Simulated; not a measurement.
# HfH2, HSE06 with spin-orbit coupling: a self-consistent calculation at fixed positions

Program: an electronic-structure code (development build), plane waves with its own PAW datasets. The cell is a known structure type with other elements put in, at an estimated volume. It was generated, and needn't be a real material.

## Input

Lengths are in Å, energies in eV and positions fractional. Keys for the starting density, mixing and convergence are left out.

```yaml
crystal:
  lattice:
    - [0.0, 2.449928, 2.449928]
    - [2.449928, 0.0, 2.449928]
    - [2.449928, 2.449928, 0.0]
  atoms:
    - { symbol: Hf, position: [0.0, 0.0, 0.0] }
    - { symbol: H, position: [0.25, 0.25, 0.25] }
    - { symbol: H, position: [0.75, 0.75, 0.75] }
kpoints:
  mp_grid: { grid: [4, 4, 4], shift: [0, 0, 0] }
magnetization:
  noncollinear: true
  spin_orbit: true
scf:
  occupations: { method: gaussian, width: 0.0876 }
hamiltonian:
  pseudopotentials: { kind: paw_fr }
  xc: hse06
basis:
  ecutwfc: 420
```

## Result

The hybrid ran on the mesh above. Its free energy and density were then corrected to a 6×6×6 mesh, by adding the change that a PBE run showed between the two meshes.

- Free energy: -15756.7983 eV per cell, -5252.2661 eV per atom (its zero depends on the PAW datasets)
- Valence electrons: 28
- k-points at the start of the run: 8
- Spin: spinor wavefunctions, with every site's spin moment under 0.01 μB

Electrons near each atom are the smooth valence density's integral over a sphere (radii in Å: Hf 1.40, H 0.66). The spheres may overlap, only waves up to 11 Å⁻¹ are summed, and the values aren't ionic charges.

| Atom | Electrons |
|---|---|
| Hf 1 | 23.90 |
| H 2 | 0.71 |
| H 3 | 0.71 |

Long-wave Fourier components of the smooth valence density, as its integral over the cell times exp(-iG·r), in electrons:

| h k l | d, Å | Re | Im |
|---|---|---|---|
| 0 0 1 | 2.829 | 16.6 | 0.00 |
| 0 1 0 | 2.829 | 16.6 | 0.00 |
| 1 0 0 | 2.829 | 16.6 | 0.00 |
| 1 1 1 | 2.829 | 16.6 | 0.00 |
| 0 1 1 | 2.450 | 13.7 | 0.00 |
| 1 0 1 | 2.450 | 13.7 | 0.00 |
| 1 1 0 | 2.450 | 13.7 | 0.00 |
| 0 1 -1 | 1.732 | 10.8 | 0.00 |
| 1 0 -1 | 1.732 | 10.8 | 0.00 |
| 1 1 2 | 1.732 | 10.8 | 0.00 |
| 1 2 1 | 1.732 | 10.8 | 0.00 |
| 1 -1 0 | 1.732 | 10.8 | 0.00 |
| 2 1 1 | 1.732 | 10.8 | 0.00 |
| 0 1 2 | 1.477 | 7.59 | 0.00 |

This state isn't known to be the ground state.
